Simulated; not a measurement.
# Ba4Bi4Cd2, PBE: a self-consistent calculation at fixed positions

Program: an electronic-structure code (development build), plane waves with its own PAW datasets. The cell is a known structure type with other elements put in, at an estimated volume. It was generated, and needn't be a real material.

## Input

Lengths are in Å, energies in eV and positions fractional. Keys for the starting density, mixing and convergence are left out.

```yaml
crystal:
  lattice:
    - [0.0, 0.0, 7.340043]
    - [7.416146, -3.768903, 3.670021]
    - [7.416146, 3.768903, -3.670021]
  atoms:
    - { symbol: Ba, position: [0.29327, 0.07086, 0.6574] }
    - { symbol: Ba, position: [0.70673, 0.92914, 0.3426] }
    - { symbol: Ba, position: [0.20673, 0.6574, 0.07086] }
    - { symbol: Ba, position: [0.79327, 0.3426, 0.92914] }
    - { symbol: Bi, position: [0.28871, 0.82502, 0.40244] }
    - { symbol: Bi, position: [0.71129, 0.17498, 0.59756] }
    - { symbol: Bi, position: [0.21129, 0.40244, 0.82502] }
    - { symbol: Bi, position: [0.78871, 0.59756, 0.17498] }
    - { symbol: Cd, position: [0.25, 0.5, 0.5] }
    - { symbol: Cd, position: [0.75, 0.5, 0.5] }
kpoints:
  mp_grid: { grid: [4, 3, 3], shift: [0.0, 0.5, 0.5] }
magnetization:
  spin_polarized: false
scf:
  occupations: { method: fermi_dirac, width: 0.0232 }
  lower_state_search: "off"
hamiltonian:
  pseudopotentials: { kind: paw }
  xc: pbe
basis:
  ecutwfc: 420
```

## Result

- Free energy: -89900.9015 eV per cell, -8990.0901 eV per atom (its zero depends on the PAW datasets)
- Energy extrapolated to zero smearing: -89900.9015 eV per cell
- Valence electrons: 140
- k-points at the start of the run: 14
- Spin: not polarised

Electrons near each atom are the smooth valence density's integral over a sphere (radii in Å: Ba 1.40, Bi 1.40, Cd 1.40). The spheres may overlap, only waves up to 11 Å⁻¹ are summed, and the values aren't ionic charges.

| Atom | Electrons |
|---|---|
| Ba 1 | 7.33 |
| Ba 2 | 7.33 |
| Ba 3 | 7.33 |
| Ba 4 | 7.33 |
| Bi 5 | 12.95 |
| Bi 6 | 12.95 |
| Bi 7 | 12.95 |
| Bi 8 | 12.95 |
| Cd 9 | 18.79 |
| Cd 10 | 18.79 |

Long-wave Fourier components of the smooth valence density, as its integral over the cell times exp(-iG·r), in electrons:

| h k l | d, Å | Re | Im |
|---|---|---|---|
| 0 1 1 | 7.416 | 40.4 | 0.00 |
| 0 1 0 | 6.720 | -40.6 | 0.00 |
| 0 0 1 | 6.720 | -40.6 | 0.00 |
| 1 2 0 | 4.290 | 20.3 | 0.00 |
| 1 -1 -1 | 4.290 | 20.3 | 0.00 |
| 1 0 -2 | 4.290 | -20.3 | 0.00 |
| 1 1 1 | 4.290 | -20.3 | 0.00 |
| 0 2 1 | 4.134 | -30.9 | 0.00 |
| 0 1 2 | 4.134 | -30.9 | 0.00 |
| 0 1 -1 | 3.769 | -20.6 | 0.00 |
| 0 2 2 | 3.708 | -24.9 | 0.00 |
| 2 1 -1 | 3.670 | 26.9 | 0.00 |
| 0 2 0 | 3.360 | 26.2 | 0.00 |
| 0 0 2 | 3.360 | 26.2 | 0.00 |

This state isn't known to be the ground state.
